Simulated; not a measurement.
# Pb2I2F2, PBEsol: a self-consistent calculation at fixed positions

Program: an electronic-structure code (development build), plane waves with its own PAW datasets. The cell is strained, with displaced atoms. It was generated, and needn't be a real material.

## Input

Lengths are in Å, energies in eV and positions fractional. Keys for the starting density, mixing and convergence are left out.

```yaml
crystal:
  lattice:
    - [4.104937, 0.071103, 0.106752]
    - [0.071103, 4.014054, 0.065023]
    - [0.221697, 0.135037, 8.499064]
  atoms:
    - { symbol: Pb, position: [0.243308, 0.246764, 0.132821] }
    - { symbol: Pb, position: [0.771278, 0.734574, 0.839677] }
    - { symbol: I, position: [0.250053, 0.216876, 0.661527] }
    - { symbol: I, position: [0.770237, 0.815007, 0.311989] }
    - { symbol: F, position: [0.740407, 0.24044, 0.01524] }
    - { symbol: F, position: [0.219909, 0.724416, 0.018854] }
kpoints:
  mp_grid: { grid: [5, 5, 2], shift: [0.0, 0.0, 0.5] }
magnetization:
  spin_polarized: false
scf:
  occupations: { method: methfessel_paxton, width: 0.0443 }
  lower_state_search: "off"
hamiltonian:
  pseudopotentials: { kind: paw }
  xc: pbesol
basis:
  ecutwfc: 420
```

## Result

- Free energy: -39977.0015 eV per cell, -6662.8336 eV per atom (its zero depends on the PAW datasets)
- Energy extrapolated to zero smearing: -39977.0015 eV per cell
- Valence electrons: 76
- k-points at the start of the run: 25
- Spin: not polarised

Electrons near each atom are the smooth valence density's integral over a sphere (radii in Å: Pb 1.40, I 1.40, F 0.96). The spheres may overlap, only waves up to 11 Å⁻¹ are summed, and the values aren't ionic charges.

| Atom | Electrons |
|---|---|
| Pb 1 | 12.08 |
| Pb 2 | 11.85 |
| I 3 | 15.11 |
| I 4 | 15.17 |
| F 5 | 6.73 |
| F 6 | 6.74 |

Long-wave Fourier components of the smooth valence density, as its integral over the cell times exp(-iG·r), in electrons:

| h k l | d, Å | Re | Im |
|---|---|---|---|
| 0 0 1 | 8.487 | 14.4 | -1.44 |
| 0 0 2 | 4.244 | -8.00 | -5.98 |
| 1 0 0 | 4.099 | 4.06 | -0.06 |
| 0 1 0 | 4.011 | 6.21 | -0.86 |
| 1 0 1 | 3.767 | 7.89 | -0.20 |
| 0 1 1 | 3.670 | 1.94 | -2.47 |
| 1 0 -1 | 3.619 | -5.65 | 1.35 |
| 0 1 -1 | 3.584 | -9.78 | 3.61 |
| 1 0 2 | 3.027 | -31.4 | -3.67 |
| 0 1 2 | 2.961 | -32.9 | -4.41 |
| 1 1 0 | 2.916 | -22.2 | 5.27 |
| 1 0 -2 | 2.876 | 28.5 | -5.95 |
| 0 1 -2 | 2.871 | 24.1 | -4.82 |
| 0 0 3 | 2.829 | 15.6 | -2.05 |

This state isn't known to be the ground state.
